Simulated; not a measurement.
# Y2Ag2, PBE with spin-orbit coupling: a self-consistent calculation at fixed positions

Program: an electronic-structure code (development build), plane waves with its own PAW datasets. The cell is a crystal's, with a point defect. It was generated, and needn't be a real material.

## Input

Lengths are in Å, energies in eV and positions fractional. Keys for the starting density, mixing and convergence are left out.

```yaml
crystal:
  lattice:
    - [7.331452, -0.013534, 0.046328]
    - [-0.006767, 3.710476, -0.001499]
    - [0.023164, -0.001499, 3.655104]
  atoms:
    - { symbol: "Y", position: [0.007783, 0.075807, 0.058468] }
    - { symbol: Ag, position: [0.516078, 0.058762, 0.995292] }
    - { symbol: Ag, position: [0.253927, 0.525565, 0.552158] }
    - { symbol: "Y", position: [0.743981, 0.494454, 0.553482] }
kpoints:
  mp_grid: { grid: [3, 5, 5], shift: [0.5, 0.0, 0.0] }
magnetization:
  noncollinear: true
  spin_orbit: true
scf:
  occupations: { method: fermi_dirac }
hamiltonian:
  pseudopotentials: { kind: paw_fr }
  xc: pbe
basis:
  ecutwfc: 420
```

## Result

- Free energy: -22884.7426 eV per cell, -5721.1856 eV per atom (its zero depends on the PAW datasets)
- Energy extrapolated to zero smearing: -22884.6906 eV per cell
- Valence electrons: 60
- k-points at the start of the run: 38
- Spin: spinor wavefunctions, with every site's spin moment under 0.01 μB

Electrons near each atom are the smooth valence density's integral over a sphere (radii in Å: Y 1.40, Ag 1.40). The spheres may overlap, only waves up to 11 Å⁻¹ are summed, and the values aren't ionic charges.

| Atom | Electrons |
|---|---|
| Y 1 | 8.93 |
| Ag 2 | 18.01 |
| Ag 3 | 17.97 |
| Y 4 | 8.97 |

Long-wave Fourier components of the smooth valence density, as the integral over the cell of the density times exp(-iG·r), in electrons:

| h k l | d, Å | Re | Im |
|---|---|---|---|
| 1 0 0 | 7.331 | -8.86 | -6.83 |
| 0 1 0 | 3.711 | -1.52 | -6.09 |
| 2 0 0 | 3.666 | -0.30 | -3.28 |
| 0 0 1 | 3.655 | 0.67 | 4.86 |
| 1 -1 0 | 3.316 | -9.59 | 6.43 |
| 1 1 0 | 3.306 | -4.14 | 10.8 |
| 1 0 1 | 3.288 | -5.23 | 5.80 |
| 1 0 -1 | 3.255 | -9.78 | 11.0 |
| 2 -1 0 | 2.612 | 30.8 | 4.92 |
| 0 1 -1 | 2.605 | 29.7 | -1.40 |
| 2 0 1 | 2.605 | 29.7 | -9.16 |
| 2 1 0 | 2.603 | 28.4 | -10.3 |
| 0 1 1 | 2.603 | 27.5 | -13.5 |
| 2 0 -1 | 2.572 | 29.5 | 3.36 |

This state isn't known to be the ground state.
